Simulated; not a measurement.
# CN2H6, revPBE0: a self-consistent calculation at fixed positions

Program: an electronic-structure code (development build), plane waves with its own PAW datasets. The system is an isolated atom, molecule or cluster in a periodic box.

## Input

Lengths are in Å, energies in eV and positions fractional. Keys for the starting density, mixing and convergence are left out.

```yaml
crystal:
  lattice:
    - [12.246729, 0.0, 0.0]
    - [0.0, 11.947354, 0.0]
    - [0.0, 0.0, 12.645522]
  atoms:
    - { symbol: C, position: [0.443453081, 0.543893323, 0.564705248] }
    - { symbol: "N", position: [0.468399258, 0.44512499, 0.50020816] }
    - { symbol: "N", position: [0.538751877, 0.482438558, 0.419192717] }
    - { symbol: H, position: [0.515872224, 0.578431971, 0.598701295] }
    - { symbol: H, position: [0.385951832, 0.520337891, 0.626219672] }
    - { symbol: H, position: [0.407022377, 0.604377054, 0.515880355] }
    - { symbol: H, position: [0.51572046, 0.395622946, 0.550101069] }
    - { symbol: H, position: [0.614048168, 0.50035035, 0.453870039] }
    - { symbol: H, position: [0.553317903, 0.414628351, 0.373780328] }
kpoints:
  mp_grid: { grid: [1, 1, 1], shift: [0, 0, 0] }
magnetization:
  spin_polarized: false
scf:
  occupations: { method: fixed }
hamiltonian:
  pseudopotentials: { kind: paw }
  xc: revpbe0
basis:
  ecutwfc: 420
```

## Result

- Free energy: -1117.5938 eV per cell, -124.1771 eV per atom (its zero depends on the PAW datasets)
- Valence electrons: 20
- k-points at the start of the run: 1
- Spin: not polarised

Electrons near each atom are the smooth valence density's integral over a sphere (radii in Å: C 1.06, N 1.02, H 0.66). The spheres may overlap, only waves up to 11 Å⁻¹ are summed, and the values aren't ionic charges.

| Atom | Electrons |
|---|---|
| C 1 | 4.79 |
| N 2 | 5.54 |
| N 3 | 5.53 |
| H 4 | 0.92 |
| H 5 | 0.89 |
| H 6 | 0.94 |
| H 7 | 0.96 |
| H 8 | 0.94 |
| H 9 | 1.00 |

Long-wave Fourier components of the smooth valence density, as its integral over the cell times exp(-iG·r), in electrons:

| h k l | d, Å | Re | Im |
|---|---|---|---|
| 0 0 1 | 12.646 | -17.7 | -0.27 |
| 1 0 0 | 12.247 | -18.3 | -1.32 |
| 0 1 0 | 11.947 | -18.3 | -0.98 |
| 1 0 1 | 8.797 | 18.1 | 1.63 |
| 1 0 -1 | 8.797 | 14.4 | 0.90 |
| 0 1 1 | 8.684 | 15.0 | 1.35 |
| 0 1 -1 | 8.684 | 17.4 | 0.61 |
| 1 1 0 | 8.552 | 17.4 | 2.17 |
| 1 -1 0 | 8.552 | 16.1 | 0.06 |
| 1 1 1 | 7.084 | -16.0 | -2.49 |
| 1 1 -1 | 7.084 | -14.7 | -1.72 |
| 1 -1 1 | 7.084 | -17.1 | -0.55 |
| 1 -1 -1 | 7.084 | -11.5 | 0.52 |
| 0 0 2 | 6.323 | 12.0 | 0.38 |

This state isn't known to be the ground state.
